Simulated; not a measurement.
# Sr2Ag2Te4, revPBE: a self-consistent calculation at fixed positions

Program: an electronic-structure code (development build), plane waves with its own PAW datasets. The cell is a known structure type with other elements put in, at an estimated volume. It was generated, and needn't be a real material.

## Input

Lengths are in Å, energies in eV and positions fractional. Keys for the starting density, mixing and convergence are left out.

```yaml
crystal:
  lattice:
    - [-4.228797, 4.228797, 3.690678]
    - [4.228797, -4.228797, 3.690678]
    - [4.228797, 4.228797, -3.690678]
  atoms:
    - { symbol: Sr, position: [0.25, 0.25, 0.0] }
    - { symbol: Sr, position: [0.75, 0.75, 0.0] }
    - { symbol: Ag, position: [0.75, 0.25, 0.5] }
    - { symbol: Ag, position: [0.25, 0.75, 0.5] }
    - { symbol: Te, position: [0.68, 0.18, 0.86] }
    - { symbol: Te, position: [0.18, 0.32, 0.5] }
    - { symbol: Te, position: [0.32, 0.82, 0.14] }
    - { symbol: Te, position: [0.82, 0.68, 0.5] }
kpoints:
  mp_grid: { grid: [3, 3, 3], shift: [0.0, 0.0, 0.0] }
magnetization:
  spin_polarized: false
scf:
  occupations: { method: methfessel_paxton, width: 0.0581 }
  lower_state_search: "off"
hamiltonian:
  pseudopotentials: { kind: paw }
  xc: revpbe
basis:
  ecutwfc: 420
```

## Result

- Free energy: -50241.2332 eV per cell, -6280.1541 eV per atom (its zero depends on the PAW datasets)
- Energy extrapolated to zero smearing: -50241.2337 eV per cell
- Valence electrons: 122
- k-points at the start of the run: 6
- Spin: not polarised

Electrons near each atom are the smooth valence density's integral over a sphere (radii in Å: Sr 1.40, Ag 1.40, Te 1.40). The spheres may overlap, only waves up to 11 Å⁻¹ are summed, and the values aren't ionic charges.

| Atom | Electrons |
|---|---|
| Sr 1 | 7.96 |
| Sr 2 | 7.96 |
| Ag 3 | 17.99 |
| Ag 4 | 17.99 |
| Te 5 | 14.07 |
| Te 6 | 14.07 |
| Te 7 | 14.07 |
| Te 8 | 14.07 |

Long-wave Fourier components of the smooth valence density, as its integral over the cell times exp(-iG·r), in electrons:

| h k l | d, Å | Re | Im |
|---|---|---|---|
| 0 0 1 | 5.980 | -28.5 | 0.00 |
| 1 -1 0 | 5.980 | -28.5 | 0.00 |
| 1 -1 1 | 4.229 | 12.5 | 0.00 |
| 1 -1 -1 | 4.229 | 12.5 | 0.00 |
| 1 1 -1 | 3.691 | 4.22 | 0.00 |
| 1 -2 0 | 3.366 | -28.7 | 0.00 |
| 0 1 1 | 3.366 | 28.7 | 0.00 |
| 0 1 -2 | 3.366 | -28.7 | 0.00 |
| 1 0 1 | 3.366 | -28.7 | 0.00 |
| 1 0 -2 | 3.366 | 28.7 | 0.00 |
| 1 -2 1 | 3.366 | 28.7 | 0.00 |
| 2 -1 0 | 3.366 | 28.7 | 0.00 |
| 2 -1 -1 | 3.366 | -28.7 | 0.00 |
| 0 2 -1 | 3.141 | 9.35 | 0.00 |

This state isn't known to be the ground state.
